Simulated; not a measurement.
# Si4Nd2, PBE: a self-consistent calculation at fixed positions

Program: an electronic-structure code (development build), plane waves with its own PAW datasets. The cell matches entry 1538992 of the Crystallography Open Database, at 0.997 times its volume per atom.

## Input

Lengths are in Å, energies in eV and positions fractional. Keys for the starting density, mixing and convergence are left out.

```yaml
crystal:
  lattice:
    - [0.0, 4.106432, 0.0]
    - [4.106432, 0.0, 0.0]
    - [2.053216, 2.053216, -6.772467]
  atoms:
    - { symbol: Si, position: [0.416, 0.416, 0.168] }
    - { symbol: Si, position: [0.166, 0.666, 0.668] }
    - { symbol: Si, position: [0.334, 0.834, 0.332] }
    - { symbol: Si, position: [0.584, 0.584, 0.832] }
    - { symbol: Nd, position: [0.0, 0.0, 0.0] }
    - { symbol: Nd, position: [0.75, 0.25, 0.5] }
kpoints:
  mp_grid: { grid: [5, 5, 3], shift: [0.5, 0.5, 0.0] }
magnetization:
  spin_polarized: false
scf:
  occupations: { method: fermi_dirac }
  lower_state_search: "off"
hamiltonian:
  pseudopotentials: { kind: paw }
  xc: pbe
basis:
  ecutwfc: 420
```

## Result

- Free energy: -17206.3709 eV per cell, -2867.7285 eV per atom (its zero depends on the PAW datasets)
- Energy extrapolated to zero smearing: -17205.8698 eV per cell
- Valence electrons: 44
- k-points at the start of the run: 24
- Spin: not polarised

Electrons near each atom are the smooth valence density's integral over a sphere (radii in Å: Si 1.40, Nd 1.40). The spheres may overlap, only waves up to 11 Å⁻¹ are summed, and the values aren't ionic charges.

| Atom | Electrons |
|---|---|
| Si 1 | 3.70 |
| Si 2 | 3.70 |
| Si 3 | 3.70 |
| Si 4 | 3.70 |
| Nd 5 | 11.63 |
| Nd 6 | 11.63 |

Long-wave Fourier components of the smooth valence density, as its integral over the cell times exp(-iG·r), in electrons:

| h k l | d, Å | Re | Im |
|---|---|---|---|
| 0 1 0 | 3.930 | 5.38 | -5.38 |
| 0 1 1 | 3.930 | 5.38 | 5.38 |
| 1 0 0 | 3.930 | 5.38 | 5.38 |
| 1 0 1 | 3.930 | 5.38 | -5.38 |
| 0 0 2 | 3.386 | 12.0 | 0.00 |
| 0 1 2 | 3.038 | 6.62 | -6.62 |
| 0 1 -1 | 3.038 | 6.62 | 6.62 |
| 1 0 2 | 3.038 | 6.62 | 6.62 |
| 1 0 -1 | 3.038 | 6.62 | -6.62 |
| 1 1 0 | 2.669 | 12.4 | 0.00 |
| 1 1 2 | 2.669 | 12.4 | 0.00 |
| 1 -1 1 | 2.669 | 12.4 | 0.00 |
| 1 -1 -1 | 2.669 | 12.4 | 0.00 |
| 0 1 3 | 2.261 | 4.60 | 4.60 |

This state isn't known to be the ground state.
